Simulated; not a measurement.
# HoPt3, PBE: a self-consistent calculation at fixed positions

Program: an electronic-structure code (development build), plane waves with its own PAW datasets. The cell is a slab in vacuum. It was generated, and needn't be a real material.

## Input

Lengths are in Å, energies in eV and positions fractional. Keys for the starting density, mixing and convergence are left out.

```yaml
crystal:
  lattice:
    - [4.058677, 0.0, 0.0]
    - [0.021503, 4.03838, 0.0]
    - [0.0, 0.0, 14.845605]
  atoms:
    - { symbol: Ho, position: [0.048411, 0.014108, 0.214323] }
    - { symbol: Pt, position: [0.505794, 0.957989, 0.062886] }
    - { symbol: Pt, position: [0.493463, 0.506222, 0.216326] }
    - { symbol: Pt, position: [0.024183, 0.493301, 0.066756] }
kpoints:
  mp_grid: { grid: [5, 5, 1], shift: [0.0, 0.0, 0.0] }
magnetization:
  spin_polarized: true
scf:
  occupations: { method: cold, width: 0.2165 }
hamiltonian:
  pseudopotentials: { kind: paw }
  xc: pbe
basis:
  ecutwfc: 420
```

## Result

- Free energy: -48887.9363 eV per cell, -12221.9841 eV per atom (its zero depends on the PAW datasets)
- Energy extrapolated to zero smearing: -48887.9452 eV per cell
- Valence electrons: 75
- k-points at the start of the run: 13
- Spin: collinear
- Total spin moment of the cell: about 3.9 μB

Electrons near each atom are the smooth valence density's integral over a sphere (radii in Å: Ho 1.40, Pt 1.40). The spheres may overlap, only waves up to 11 Å⁻¹ are summed, and the values aren't ionic charges. The spin moments are the program's own, from other spheres that don't overlap.

| Atom | Electrons | Spin moment, μB |
|---|---|---|
| Ho 1 | 18.92 | 3.76 |
| Pt 2 | 16.76 | 0.04 |
| Pt 3 | 16.95 | 0.04 |
| Pt 4 | 16.78 | 0.04 |

Long-wave Fourier components of the smooth valence density, as its integral over the cell times exp(-iG·r), in electrons:

| h k l | d, Å | Re | Im |
|---|---|---|---|
| 0 0 1 | 14.846 | 40.6 | -51.1 |
| 0 0 2 | 7.423 | -9.69 | -39.0 |
| 0 0 3 | 4.949 | -9.64 | -2.31 |
| 1 0 0 | 4.059 | 1.42 | -6.94 |
| 0 1 0 | 4.038 | 1.78 | 2.06 |
| 1 0 1 | 3.915 | -5.45 | -4.34 |
| 1 0 -1 | 3.915 | 6.14 | -0.80 |
| 0 1 1 | 3.897 | 0.72 | 0.75 |
| 0 1 -1 | 3.897 | 0.20 | 4.17 |
| 0 0 4 | 3.711 | 16.4 | -3.79 |
| 1 0 2 | 3.561 | -5.22 | 2.12 |
| 1 0 -2 | 3.561 | 1.33 | 5.08 |
| 0 1 2 | 3.547 | -0.30 | 1.93 |
| 0 1 -2 | 3.547 | -3.37 | 3.41 |

This state isn't known to be the ground state. An open f shell has many self-consistent states, and a run often ends in a higher one.
